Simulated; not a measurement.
# YRu2Si2, PBE: a self-consistent calculation at fixed positions

Program: an electronic-structure code (development build), plane waves with its own PAW datasets. The cell is strained, with displaced atoms. It was generated, and needn't be a real material.

## Input

Lengths are in Å, energies in eV and positions fractional. Keys for the starting density, mixing and convergence are left out.

```yaml
crystal:
  lattice:
    - [-0.001131, 4.188556, -0.004279]
    - [4.223211, -0.001131, -0.002006]
    - [2.113342, 2.098623, -4.828192]
  atoms:
    - { symbol: "Y", position: [0.995804, 0.996871, 0.007521] }
    - { symbol: Ru, position: [0.739824, 0.23826, 0.502753] }
    - { symbol: Ru, position: [0.256702, 0.749349, 0.500812] }
    - { symbol: Si, position: [0.384717, 0.375074, 0.245465] }
    - { symbol: Si, position: [0.651454, 0.626508, 0.73708] }
kpoints:
  mp_grid: { grid: [5, 5, 4], shift: [0.0, 0.0, 0.0] }
magnetization:
  spin_polarized: false
scf:
  occupations: { method: fermi_dirac }
  lower_state_search: "off"
hamiltonian:
  pseudopotentials: { kind: paw }
  xc: pbe
basis:
  ecutwfc: 420
```

## Result

- Free energy: -16882.0728 eV per cell, -3376.4146 eV per atom (its zero depends on the PAW datasets)
- Energy extrapolated to zero smearing: -16882.0306 eV per cell
- Valence electrons: 51
- k-points at the start of the run: 51
- Spin: not polarised

Electrons near each atom are the smooth valence density's integral over a sphere (radii in Å: Y 1.40, Ru 1.40, Si 1.40). The spheres may overlap, only waves up to 11 Å⁻¹ are summed, and the values aren't ionic charges.

| Atom | Electrons |
|---|---|
| Y 1 | 8.81 |
| Ru 2 | 15.38 |
| Ru 3 | 15.39 |
| Si 4 | 3.81 |
| Si 5 | 3.94 |

Long-wave Fourier components of the smooth valence density, as its integral over the cell times exp(-iG·r), in electrons:

| h k l | d, Å | Re | Im |
|---|---|---|---|
| 0 0 1 | 4.825 | -18.4 | -0.08 |
| 0 1 1 | 3.870 | 3.45 | -0.34 |
| 0 1 0 | 3.868 | 4.90 | 0.18 |
| 1 0 1 | 3.845 | 5.09 | 0.02 |
| 1 0 0 | 3.839 | 2.98 | 0.45 |
| 1 -1 0 | 2.975 | -11.9 | 0.33 |
| 1 1 1 | 2.973 | -11.9 | -0.91 |
| 0 1 2 | 2.560 | 5.53 | -0.22 |
| 0 1 -1 | 2.558 | 4.48 | 0.20 |
| 1 0 2 | 2.554 | 4.43 | -0.30 |
| 1 0 -1 | 2.549 | 6.09 | 0.17 |
| 1 1 2 | 2.534 | 20.3 | 0.26 |
| 1 -1 1 | 2.533 | 20.3 | -0.78 |
| 1 -1 -1 | 2.531 | 20.2 | -0.03 |

This state isn't known to be the ground state.
